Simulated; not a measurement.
# Ga2H6La2, r2SCAN0: a self-consistent calculation at fixed positions

Program: an electronic-structure code (development build), plane waves with its own PAW datasets. The cell is a known structure type with other elements put in, at an estimated volume. It was generated, and needn't be a real material.

## Input

Lengths are in Å, energies in eV and positions fractional. Keys for the starting density, mixing and convergence are left out.

```yaml
crystal:
  lattice:
    - [2.757688, 1.592155, 4.455366]
    - [-2.757688, 1.592155, 4.455366]
    - [0.0, -3.184299, 4.455366]
  atoms:
    - { symbol: Ga, position: [0.0, 0.0, 0.0] }
    - { symbol: Ga, position: [0.5, 0.5, 0.5] }
    - { symbol: H, position: [0.8048, 0.6952, 0.25] }
    - { symbol: H, position: [0.25, 0.8048, 0.6952] }
    - { symbol: H, position: [0.6952, 0.25, 0.8048] }
    - { symbol: H, position: [0.1952, 0.3048, 0.75] }
    - { symbol: H, position: [0.75, 0.1952, 0.3048] }
    - { symbol: H, position: [0.3048, 0.75, 0.1952] }
    - { symbol: La, position: [0.25, 0.25, 0.25] }
    - { symbol: La, position: [0.75, 0.75, 0.75] }
kpoints:
  mp_grid: { grid: [2, 2, 2], shift: [0, 0, 0] }
magnetization:
  spin_polarized: false
scf:
  occupations: { method: fermi_dirac }
hamiltonian:
  pseudopotentials: { kind: paw }
  xc: r2scan0
basis:
  ecutwfc: 500
```

## Result

The hybrid ran on the mesh above. Its free energy and density were then corrected to a 4×4×4 mesh, by adding the change that an r2SCAN run showed between the two meshes.

- Free energy: -20203.5866 eV per cell, -2020.3587 eV per atom (its zero depends on the PAW datasets)
- Valence electrons: 54
- k-points at the start of the run: 4
- Spin: not polarised

Electrons near each atom are the smooth valence density's integral over a sphere (radii in Å: Ga 1.40, H 0.66, La 1.40). The spheres may overlap, only waves up to 11 Å⁻¹ are summed, and the values aren't ionic charges.

| Atom | Electrons |
|---|---|
| Ga 1 | 12.28 |
| Ga 2 | 12.28 |
| H 3 | 0.64 |
| H 4 | 0.64 |
| H 5 | 0.64 |
| H 6 | 0.64 |
| H 7 | 0.64 |
| H 8 | 0.64 |
| La 9 | 8.16 |
| La 10 | 8.16 |

Long-wave Fourier components of the smooth valence density, as its integral over the cell times exp(-iG·r), in electrons:

| h k l | d, Å | Re | Im |
|---|---|---|---|
| 1 1 0 | 3.886 | 10.7 | 0.00 |
| 0 1 1 | 3.886 | 10.7 | 0.00 |
| 1 0 1 | 3.886 | 10.7 | 0.00 |
| 0 1 -1 | 2.758 | 22.6 | 0.00 |
| 1 0 -1 | 2.758 | 22.6 | 0.00 |
| 1 -1 0 | 2.758 | 22.6 | 0.00 |
| 1 2 1 | 2.738 | 22.8 | 0.00 |
| 2 1 1 | 2.738 | 22.8 | 0.00 |
| 1 1 2 | 2.738 | 22.8 | 0.00 |
| 1 2 0 | 2.345 | 1.54 | 0.00 |
| 2 1 0 | 2.345 | -1.54 | 0.00 |
| 0 1 2 | 2.345 | 1.54 | 0.00 |
| 0 2 1 | 2.345 | -1.54 | 0.00 |
| 1 0 2 | 2.345 | -1.54 | 0.00 |

This state isn't known to be the ground state.
